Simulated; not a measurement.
# In2Cr3S2, a composed functional: a self-consistent calculation at fixed positions

Program: an electronic-structure code (development build), plane waves with its own PAW datasets. The cell is a known structure type with other elements put in, at an estimated volume. It was generated, and needn't be a real material.

## Input

Lengths are in Å, energies in eV and positions fractional. Keys for the starting density, mixing and convergence are left out.

```yaml
crystal:
  lattice:
    - [0.0, -3.07739754, 4.42020354]
    - [2.60663933, -1.63577699, -4.42020354]
    - [2.95771483, 1.63577699, 4.42020354]
  atoms:
    - { symbol: In, position: [0.0, 0.0, 0.0] }
    - { symbol: Cr, position: [0.0, 0.5, 0.5] }
    - { symbol: Cr, position: [0.5, 0.0, 0.5] }
    - { symbol: Cr, position: [0.0, 0.0, 0.5] }
    - { symbol: S, position: [0.721, 0.279, 0.837] }
    - { symbol: S, position: [0.279, 0.721, 0.163] }
    - { symbol: In, position: [0.5, 0.5, 0.5] }
kpoints:
  mp_grid: { grid: [4, 4, 4], shift: [0.0, 0.0, 0.0] }
magnetization:
  spin_polarized: false
scf:
  occupations: { method: fermi_dirac, width: 0.1462 }
  lower_state_search: "off"
hamiltonian:
  pseudopotentials: { kind: paw }
  xc: { exchange: pbe, correlation: pbe }
basis:
  ecutwfc: 420
```

## Result

- Free energy: -23133.6594 eV per cell, -3304.8085 eV per atom (its zero depends on the PAW datasets)
- Energy extrapolated to zero smearing: -23133.4069 eV per cell
- Valence electrons: 80
- k-points at the start of the run: 13
- Spin: not polarised

Electrons near each atom are the smooth valence density's integral over a sphere (radii in Å: In 1.40, Cr 1.40, S 1.32). The spheres may overlap, only waves up to 11 Å⁻¹ are summed, and the values aren't ionic charges.

| Atom | Electrons |
|---|---|
| In 1 | 11.54 |
| Cr 2 | 13.88 |
| Cr 3 | 13.88 |
| Cr 4 | 13.88 |
| S 5 | 5.65 |
| S 6 | 5.65 |
| In 7 | 11.67 |

Long-wave Fourier components of the smooth valence density, as its integral over the cell times exp(-iG·r), in electrons:

| h k l | d, Å | Re | Im |
|---|---|---|---|
| 0 0 1 | 4.614 | -30.6 | 0.00 |
| 0 1 0 | 4.420 | 9.97 | 0.00 |
| 1 0 0 | 4.420 | 9.97 | 0.00 |
| 1 -1 1 | 4.420 | 9.97 | 0.00 |
| 1 0 1 | 3.868 | 0.62 | 0.00 |
| 1 -1 0 | 3.868 | 0.62 | 0.00 |
| 0 1 -1 | 3.868 | 0.62 | 0.00 |
| 0 1 1 | 2.779 | 8.51 | 0.00 |
| 1 -1 2 | 2.779 | 8.51 | 0.00 |
| 1 0 -1 | 2.779 | 8.51 | 0.00 |
| 1 1 0 | 2.693 | 9.18 | 0.00 |
| 2 -1 1 | 2.693 | 9.18 | 0.00 |
| 1 -2 1 | 2.693 | 9.18 | 0.00 |
| 1 0 2 | 2.381 | 5.30 | 0.00 |

This state isn't known to be the ground state.
